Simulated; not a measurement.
# O8Rh2Na4Si2, r2SCAN: a self-consistent calculation at fixed positions

Program: an electronic-structure code (development build), plane waves with its own PAW datasets. The cell is a known structure type with other elements put in, then strained and with its atoms displaced. It was generated, and needn't be a real material.

## Input

Lengths are in Å, energies in eV and positions fractional. Keys for the starting density, mixing and convergence are left out.

```yaml
crystal:
  lattice:
    - [6.943064, 0.031151, -0.009341]
    - [0.024352, 5.44099, 0.029617]
    - [-0.004282, 0.02842, 5.260013]
  atoms:
    - { symbol: O, position: [0.71946, 0.608072, 0.434155] }
    - { symbol: O, position: [0.221345, 0.391511, 0.935269] }
    - { symbol: O, position: [0.269615, 0.713856, 0.310327] }
    - { symbol: O, position: [0.782828, 0.286963, 0.804438] }
    - { symbol: Rh, position: [0.000706, 0.192051, 0.003917] }
    - { symbol: Rh, position: [0.491604, 0.828807, 0.496564] }
    - { symbol: O, position: [0.936221, 0.216393, 0.37821] }
    - { symbol: O, position: [0.437891, 0.797174, 0.875149] }
    - { symbol: O, position: [0.549962, 0.149387, 0.409023] }
    - { symbol: O, position: [0.058185, 0.850885, 0.926309] }
    - { symbol: Na, position: [0.490864, 0.196567, 0.988729] }
    - { symbol: Na, position: [0.991096, 0.818229, 0.480597] }
    - { symbol: Na, position: [0.756163, 0.673992, 0.988027] }
    - { symbol: Na, position: [0.249569, 0.336914, 0.468125] }
    - { symbol: Si, position: [0.238349, 0.670319, 0.997818] }
    - { symbol: Si, position: [0.747816, 0.309254, 0.514731] }
kpoints:
  mp_grid: { grid: [3, 4, 4], shift: [0.5, 0.5, 0.0] }
magnetization:
  spin_polarized: false
scf:
  occupations: { method: fermi_dirac, width: 0.015 }
  lower_state_search: "off"
hamiltonian:
  pseudopotentials: { kind: paw }
  xc: r2scan
basis:
  ecutwfc: 500
```

## Result

- Free energy: -24614.6906 eV per cell, -1538.4182 eV per atom (its zero depends on the PAW datasets)
- Energy extrapolated to zero smearing: -24614.6833 eV per cell
- Valence electrons: 126
- k-points at the start of the run: 24
- Spin: not polarised

Electrons near each atom are the smooth valence density's integral over a sphere (radii in Å: O 0.95, Rh 1.40, Na 1.40, Si 1.40). The spheres may overlap, only waves up to 11 Å⁻¹ are summed, and the values aren't ionic charges.

| Atom | Electrons |
|---|---|
| O 1 | 5.83 |
| O 2 | 5.96 |
| O 3 | 5.88 |
| O 4 | 5.98 |
| Rh 5 | 16.81 |
| Rh 6 | 16.77 |
| O 7 | 5.91 |
| O 8 | 5.82 |
| O 9 | 5.87 |
| O 10 | 5.89 |
| Na 11 | 8.53 |
| Na 12 | 8.52 |
| Na 13 | 8.39 |
| Na 14 | 8.44 |
| Si 15 | 7.25 |
| Si 16 | 7.36 |

Long-wave Fourier components of the smooth valence density, as its integral over the cell times exp(-iG·r), in electrons:

| h k l | d, Å | Re | Im |
|---|---|---|---|
| 1 0 0 | 6.943 | 0.88 | -1.20 |
| 0 1 0 | 5.441 | 6.24 | -1.01 |
| 0 0 1 | 5.260 | 0.25 | -2.21 |
| 1 1 0 | 4.301 | -1.02 | -14.2 |
| 1 -1 0 | 4.264 | -2.26 | 14.0 |
| 1 0 -1 | 4.197 | 19.0 | -0.03 |
| 1 0 1 | 4.188 | 12.6 | -1.98 |
| 0 1 1 | 3.802 | -0.88 | -15.8 |
| 0 1 -1 | 3.761 | -2.01 | -15.9 |
| 2 0 0 | 3.471 | 17.1 | 3.45 |
| 1 1 1 | 3.341 | 7.09 | -1.47 |
| 1 -1 -1 | 3.328 | 5.72 | -1.10 |
| 1 1 -1 | 3.318 | 2.54 | -2.40 |
| 1 -1 1 | 3.296 | 8.05 | -3.28 |

This state isn't known to be the ground state.
